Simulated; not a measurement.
# Ge4Er4Ru4, a composed functional: a self-consistent calculation at fixed positions

Program: an electronic-structure code (development build), plane waves with its own PAW datasets. The cell is a known structure type with other elements put in, then strained and with its atoms displaced. It was generated, and needn't be a real material.

## Input

Lengths are in Å, energies in eV and positions fractional. Keys for the starting density, mixing and convergence are left out.

```yaml
crystal:
  lattice:
    - [6.963544, 0.196151, 0.109838]
    - [0.123713, 4.196713, -0.039094]
    - [0.1193, -0.067324, 7.269385]
  atoms:
    - { symbol: Ge, position: [0.304318, 0.246103, 0.40966] }
    - { symbol: Ge, position: [0.202116, 0.765621, 0.907994] }
    - { symbol: Ge, position: [0.79724, 0.244298, 0.083555] }
    - { symbol: Ge, position: [0.690507, 0.750171, 0.586602] }
    - { symbol: Er, position: [0.004342, 0.261111, 0.703202] }
    - { symbol: Er, position: [0.500986, 0.744804, 0.204175] }
    - { symbol: Er, position: [0.50187, 0.232611, 0.799645] }
    - { symbol: Er, position: [5.7e-05, 0.753444, 0.300198] }
    - { symbol: Ru, position: [0.197093, 0.250547, 0.081517] }
    - { symbol: Ru, position: [0.297823, 0.759037, 0.601139] }
    - { symbol: Ru, position: [0.698587, 0.260729, 0.40415] }
    - { symbol: Ru, position: [0.796452, 0.757397, 0.909888] }
kpoints:
  mp_grid: { grid: [3, 4, 3], shift: [0.0, 0.0, 0.5] }
magnetization:
  spin_polarized: false
scf:
  occupations: { method: fermi_dirac }
  lower_state_search: standard
hamiltonian:
  pseudopotentials: { kind: paw }
  xc: { exchange: r2scan, correlation: pbesol }
basis:
  ecutwfc: 500
```

## Result

- Free energy: -89264.2884 eV per cell, -7438.6907 eV per atom (its zero depends on the PAW datasets)
- Energy extrapolated to zero smearing: -89263.5381 eV per cell
- Valence electrons: 208
- k-points at the start of the run: 19
- Spin: not polarised

Electrons near each atom are the smooth valence density's integral over a sphere (radii in Å: Ge 1.40, Er 1.40, Ru 1.40). The spheres may overlap, only waves up to 11 Å⁻¹ are summed, and the values aren't ionic charges.

| Atom | Electrons |
|---|---|
| Ge 1 | 13.37 |
| Ge 2 | 13.56 |
| Ge 3 | 13.48 |
| Ge 4 | 13.43 |
| Er 5 | 20.11 |
| Er 6 | 20.12 |
| Er 7 | 20.14 |
| Er 8 | 20.10 |
| Ru 9 | 15.40 |
| Ru 10 | 15.45 |
| Ru 11 | 15.42 |
| Ru 12 | 15.41 |

Long-wave Fourier components of the smooth valence density, as its integral over the cell times exp(-iG·r), in electrons:

| h k l | d, Å | Re | Im |
|---|---|---|---|
| 0 0 1 | 7.266 | 1.13 | 1.39 |
| 1 0 0 | 6.952 | -1.45 | -0.25 |
| 1 0 1 | 5.108 | 7.08 | 0.48 |
| 1 0 -1 | 4.942 | 2.53 | -0.12 |
| 0 1 0 | 4.191 | 2.74 | 0.07 |
| 1 1 0 | 3.685 | -1.57 | -2.22 |
| 0 1 -1 | 3.662 | -12.5 | -3.44 |
| 0 0 2 | 3.633 | -16.3 | 2.29 |
| 0 1 1 | 3.599 | 16.6 | 0.88 |
| 1 -1 0 | 3.501 | -1.43 | -1.06 |
| 2 0 0 | 3.476 | -5.71 | -3.19 |
| 1 1 -1 | 3.287 | -1.50 | 3.82 |
| 1 1 1 | 3.286 | 1.08 | -2.42 |
| 1 0 2 | 3.264 | -1.59 | 1.10 |

This state isn't known to be the ground state.
